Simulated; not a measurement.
# RbHgN3Be6, PBE: a self-consistent calculation at fixed positions

Program: an electronic-structure code (development build), plane waves with its own PAW datasets. The cell is a known structure type with other elements put in, at an estimated volume. It was generated, and needn't be a real material.

## Input

Lengths are in Å, energies in eV and positions fractional. Keys for the starting density, mixing and convergence are left out.

```yaml
crystal:
  lattice:
    - [5.535109, 0.0, 0.0]
    - [0.0, 5.535109, 0.0]
    - [0.0, 0.0, 5.535109]
  atoms:
    - { symbol: Rb, position: [0.0, 0.0, 0.0] }
    - { symbol: Hg, position: [0.5, 0.5, 0.5] }
    - { symbol: "N", position: [0.0, 0.5, 0.5] }
    - { symbol: "N", position: [0.5, 0.0, 0.5] }
    - { symbol: "N", position: [0.5, 0.5, 0.0] }
    - { symbol: Be, position: [0.0, 0.24, 0.5] }
    - { symbol: Be, position: [0.0, 0.76, 0.5] }
    - { symbol: Be, position: [0.5, 0.0, 0.24] }
    - { symbol: Be, position: [0.5, 0.0, 0.76] }
    - { symbol: Be, position: [0.24, 0.5, 0.0] }
    - { symbol: Be, position: [0.76, 0.5, 0.0] }
kpoints:
  mp_grid: { grid: [3, 3, 3], shift: [0.0, 0.0, 0.0] }
magnetization:
  spin_polarized: false
scf:
  occupations: { method: fermi_dirac }
  lower_state_search: "off"
hamiltonian:
  pseudopotentials: { kind: paw }
  xc: pbe
basis:
  ecutwfc: 420
```

## Result

- Free energy: -18781.1096 eV per cell, -1707.3736 eV per atom (its zero depends on the PAW datasets)
- Energy extrapolated to zero smearing: -18781.0343 eV per cell
- Valence electrons: 56
- k-points at the start of the run: 4
- Spin: not polarised

Electrons near each atom are the smooth valence density's integral over a sphere (radii in Å: Rb 1.40, Hg 1.40, N 1.02, Be 1.31). The spheres may overlap, only waves up to 11 Å⁻¹ are summed, and the values aren't ionic charges.

| Atom | Electrons |
|---|---|
| Rb 1 | 7.57 |
| Hg 2 | 18.39 |
| N 3 | 5.02 |
| N 4 | 5.02 |
| N 5 | 5.02 |
| Be 6 | 2.72 |
| Be 7 | 2.72 |
| Be 8 | 2.72 |
| Be 9 | 2.72 |
| Be 10 | 2.72 |
| Be 11 | 2.72 |

Long-wave Fourier components of the smooth valence density, as its integral over the cell times exp(-iG·r), in electrons:

| h k l | d, Å | Re | Im |
|---|---|---|---|
| 0 0 1 | 5.535 | -14.7 | 0.00 |
| 0 1 0 | 5.535 | -14.7 | 0.00 |
| 1 0 0 | 5.535 | -14.7 | 0.00 |
| 0 1 1 | 3.914 | 14.3 | 0.00 |
| 0 1 -1 | 3.914 | 14.3 | 0.00 |
| 1 0 1 | 3.914 | 14.3 | 0.00 |
| 1 0 -1 | 3.914 | 14.3 | 0.00 |
| 1 1 0 | 3.914 | 14.3 | 0.00 |
| 1 -1 0 | 3.914 | 14.3 | 0.00 |
| 1 1 1 | 3.196 | 1.97 | 0.00 |
| 1 1 -1 | 3.196 | 1.97 | 0.00 |
| 1 -1 1 | 3.196 | 1.97 | 0.00 |
| 1 -1 -1 | 3.196 | 1.97 | 0.00 |
| 0 0 2 | 2.768 | 26.6 | 0.00 |

This state isn't known to be the ground state.
